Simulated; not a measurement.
# Nb3Ag, PBEsol: a self-consistent calculation at fixed positions

Program: an electronic-structure code (development build), plane waves with its own PAW datasets. The cell is a known structure type with other elements put in, at an estimated volume. It was generated, and needn't be a real material.

## Input

Lengths are in Å, energies in eV and positions fractional. Keys for the starting density, mixing and convergence are left out.

```yaml
crystal:
  lattice:
    - [4.2583774, 0.0, 0.0]
    - [0.0, 4.2583774, 0.0]
    - [0.0, 0.0, 4.01733715]
  atoms:
    - { symbol: Nb, position: [0.0, 0.5, 0.5], spin: 1, spin_axis: [-0.55086, 0.81331, 0.18728] }
    - { symbol: Nb, position: [0.5, 0.0, 0.5], spin: 1, spin_axis: [-0.48486, 0.30006, -0.82151] }
    - { symbol: Ag, position: [0.0, 0.0, 0.0] }
    - { symbol: Nb, position: [0.5, 0.5, 0.0], spin: 1, spin_axis: [0.87074, 0.49129, 0.02127] }
kpoints:
  mp_grid: { grid: [4, 4, 5], shift: [0.0, 0.0, 0.0] }
magnetization:
  noncollinear: true
  spin_orbit: false
scf:
  occupations: { method: fermi_dirac }
hamiltonian:
  pseudopotentials: { kind: paw }
  xc: pbesol
basis:
  ecutwfc: 420
```

## Result

- Free energy: -21007.6826 eV per cell, -5251.9206 eV per atom (its zero depends on the PAW datasets)
- Energy extrapolated to zero smearing: -21007.5975 eV per cell
- Valence electrons: 58
- k-points at the start of the run: 27
- Spin: spinor wavefunctions, with every site's spin moment under 0.01 μB

Electrons near each atom are the smooth valence density's integral over a sphere (radii in Å: Nb 1.40, Ag 1.40). The spheres may overlap, only waves up to 11 Å⁻¹ are summed, and the values aren't ionic charges.

| Atom | Electrons |
|---|---|
| Nb 1 | 11.34 |
| Nb 2 | 11.34 |
| Ag 3 | 18.35 |
| Nb 4 | 11.38 |

Long-wave Fourier components of the smooth valence density, as its integral over the cell times exp(-iG·r), in electrons:

| h k l | d, Å | Re | Im |
|---|---|---|---|
| 0 1 0 | 4.258 | 6.11 | 0.00 |
| 1 0 0 | 4.258 | 6.11 | 0.00 |
| 0 0 1 | 4.017 | 6.12 | 0.00 |
| 1 1 0 | 3.011 | 5.87 | 0.00 |
| 1 -1 0 | 3.011 | 5.87 | 0.00 |
| 0 1 1 | 2.922 | 5.81 | 0.00 |
| 0 1 -1 | 2.922 | 5.81 | 0.00 |
| 1 0 1 | 2.922 | 5.81 | 0.00 |
| 1 0 -1 | 2.922 | 5.81 | 0.00 |
| 1 1 1 | 2.409 | 25.5 | 0.00 |
| 1 1 -1 | 2.409 | 25.5 | 0.00 |
| 1 -1 1 | 2.409 | 25.5 | 0.00 |
| 1 -1 -1 | 2.409 | 25.5 | 0.00 |
| 0 2 0 | 2.129 | 21.4 | 0.00 |

This state isn't known to be the ground state.
